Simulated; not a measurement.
# K2OsBr6, r2SCAN: a self-consistent calculation at fixed positions

Program: an electronic-structure code (development build), plane waves with its own PAW datasets. The cell is a slab in vacuum. It was generated, and needn't be a real material.

## Input

Lengths are in Å, energies in eV and positions fractional. Keys for the starting density, mixing and convergence are left out.

```yaml
crystal:
  lattice:
    - [7.524694, 0.0, 0.0]
    - [3.689932, -6.525876, 0.0]
    - [0.0, 0.0, 20.06490611]
  atoms:
    - { symbol: K, position: [0.469723, 0.511728, 0.57536761] }
    - { symbol: K, position: [0.805439, 0.891816, 0.43384136] }
    - { symbol: Os, position: [0.195401, 0.13847, 0.50101134] }
    - { symbol: Br, position: [0.457573, 0.019765, 0.57481] }
    - { symbol: Br, position: [0.959944, 0.523731, 0.5704745] }
    - { symbol: Br, position: [0.860054, 0.316655, 0.42748016] }
    - { symbol: Br, position: [0.337678, 0.834811, 0.43372651] }
    - { symbol: Br, position: [0.327417, 0.305305, 0.42362521] }
    - { symbol: Br, position: [0.000247, 0.998742, 0.57637479] }
kpoints:
  mp_grid: { grid: [3, 3, 1], shift: [0.5, 0.0, 0.0] }
magnetization:
  spin_polarized: false
scf:
  occupations: { method: fermi_dirac, width: 0.0148 }
  lower_state_search: "off"
hamiltonian:
  pseudopotentials: { kind: paw }
  xc: r2scan
efield:
  axis: 3
  dipole_correction: true
  amplitude: -0.283
basis:
  ecutwfc: 500
```

## Result

- Free energy: -31247.1671 eV per cell, -3471.9075 eV per atom (its zero depends on the PAW datasets)
- Energy extrapolated to zero smearing: -31247.1545 eV per cell
- Valence electrons: 76
- k-points at the start of the run: 5
- Spin: not polarised

Electrons near each atom are the smooth valence density's integral over a sphere (radii in Å: K 1.40, Os 1.40, Br 1.40). The spheres may overlap, only waves up to 11 Å⁻¹ are summed, and the values aren't ionic charges.

| Atom | Electrons |
|---|---|
| K 1 | 7.77 |
| K 2 | 7.78 |
| Os 3 | 14.71 |
| Br 4 | 6.26 |
| Br 5 | 6.03 |
| Br 6 | 6.06 |
| Br 7 | 6.14 |
| Br 8 | 6.11 |
| Br 9 | 6.07 |

Long-wave Fourier components of the smooth valence density, as its integral over the cell times exp(-iG·r), in electrons:

| h k l | d, Å | Re | Im |
|---|---|---|---|
| 0 0 1 | 20.065 | -68.7 | 0.91 |
| 0 0 2 | 10.033 | 49.3 | -1.27 |
| 0 0 3 | 6.688 | -24.6 | 0.85 |
| 1 0 0 | 6.550 | 3.99 | -13.1 |
| 0 1 0 | 6.526 | 11.7 | -11.1 |
| 1 1 0 | 6.487 | -6.32 | -11.5 |
| 1 0 1 | 6.227 | -2.79 | 12.0 |
| 1 0 -1 | 6.227 | -5.22 | 13.5 |
| 0 1 1 | 6.206 | -12.6 | 8.48 |
| 0 1 -1 | 6.206 | -10.0 | 12.6 |
| 1 1 1 | 6.173 | 7.04 | 12.8 |
| 1 1 -1 | 6.173 | 5.58 | 9.89 |
| 1 0 2 | 5.485 | 1.81 | -10.4 |
| 1 0 -2 | 5.485 | 6.37 | -13.3 |

This state isn't known to be the ground state.
